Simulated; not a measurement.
# As2Sb2C8, r2SCAN: a self-consistent calculation at fixed positions

Program: an electronic-structure code (development build), plane waves with its own PAW datasets. The cell is a known structure type with other elements put in, at an estimated volume, with no exact symmetry. It was generated, and needn't be a real material.

## Input

Lengths are in Å, energies in eV and positions fractional. Keys for the starting density, mixing and convergence are left out.

```yaml
crystal:
  lattice:
    - [4.7751261, 0.01770015, 0.05617857]
    - [0.02556823, 6.86509121, -0.00926448]
    - [-0.2652451, -0.00829905, 5.32939331]
  atoms:
    - { symbol: As, position: [0.710356, 0.250767, 0.110179] }
    - { symbol: As, position: [0.280622, 0.750157, 0.890797] }
    - { symbol: Sb, position: [0.203267, 0.255513, 0.669927] }
    - { symbol: Sb, position: [0.793443, 0.750624, 0.330285] }
    - { symbol: C, position: [0.835173, 0.245672, 0.814562] }
    - { symbol: C, position: [0.168642, 0.752592, 0.180108] }
    - { symbol: C, position: [0.361876, 0.251951, 0.036047] }
    - { symbol: C, position: [0.636604, 0.752661, 0.965843] }
    - { symbol: C, position: [0.810426, 0.06653, 0.28112] }
    - { symbol: C, position: [0.191992, 0.5623, 0.709766] }
    - { symbol: C, position: [0.194339, 0.931634, 0.715431] }
    - { symbol: C, position: [0.802485, 0.437981, 0.289019] }
kpoints:
  mp_grid: { grid: [4, 3, 4], shift: [0.0, 0.0, 0.0] }
magnetization:
  spin_polarized: false
scf:
  occupations: { method: fermi_dirac }
  lower_state_search: "off"
hamiltonian:
  pseudopotentials: { kind: paw }
  xc: r2scan
basis:
  ecutwfc: 500
```

## Result

- Free energy: -24698.3955 eV per cell, -2058.1996 eV per atom (its zero depends on the PAW datasets)
- Energy extrapolated to zero smearing: -24698.2582 eV per cell
- Valence electrons: 92
- k-points at the start of the run: 26
- Spin: not polarised

Electrons near each atom are the smooth valence density's integral over a sphere (radii in Å: As 1.40, Sb 1.40, C 1.06). The spheres may overlap, only waves up to 11 Å⁻¹ are summed, and the values aren't ionic charges.

| Atom | Electrons |
|---|---|
| As 1 | 16.70 |
| As 2 | 16.78 |
| Sb 3 | 13.51 |
| Sb 4 | 13.46 |
| C 5 | 3.92 |
| C 6 | 3.99 |
| C 7 | 3.85 |
| C 8 | 3.80 |
| C 9 | 3.92 |
| C 10 | 3.88 |
| C 11 | 3.94 |
| C 12 | 3.87 |

Long-wave Fourier components of the smooth valence density, as its integral over the cell times exp(-iG·r), in electrons:

| h k l | d, Å | Re | Im |
|---|---|---|---|
| 0 1 0 | 6.865 | -0.37 | 0.05 |
| 0 0 1 | 5.332 | 14.3 | -0.07 |
| 1 0 0 | 4.772 | 4.74 | -0.16 |
| 0 1 -1 | 4.217 | -3.25 | 0.37 |
| 0 1 1 | 4.205 | 4.12 | -0.21 |
| 1 1 0 | 3.932 | 7.09 | 0.74 |
| 1 -1 0 | 3.905 | -7.01 | 0.00 |
| 1 0 -1 | 3.625 | -45.0 | -0.89 |
| 1 0 1 | 3.491 | 25.1 | 0.42 |
| 0 2 0 | 3.433 | -44.1 | 1.00 |
| 1 1 -1 | 3.215 | 12.9 | 0.51 |
| 1 -1 -1 | 3.196 | -11.8 | -0.24 |
| 1 1 1 | 3.116 | 29.6 | 0.29 |
| 1 -1 1 | 3.107 | -30.1 | -0.96 |

This state isn't known to be the ground state.
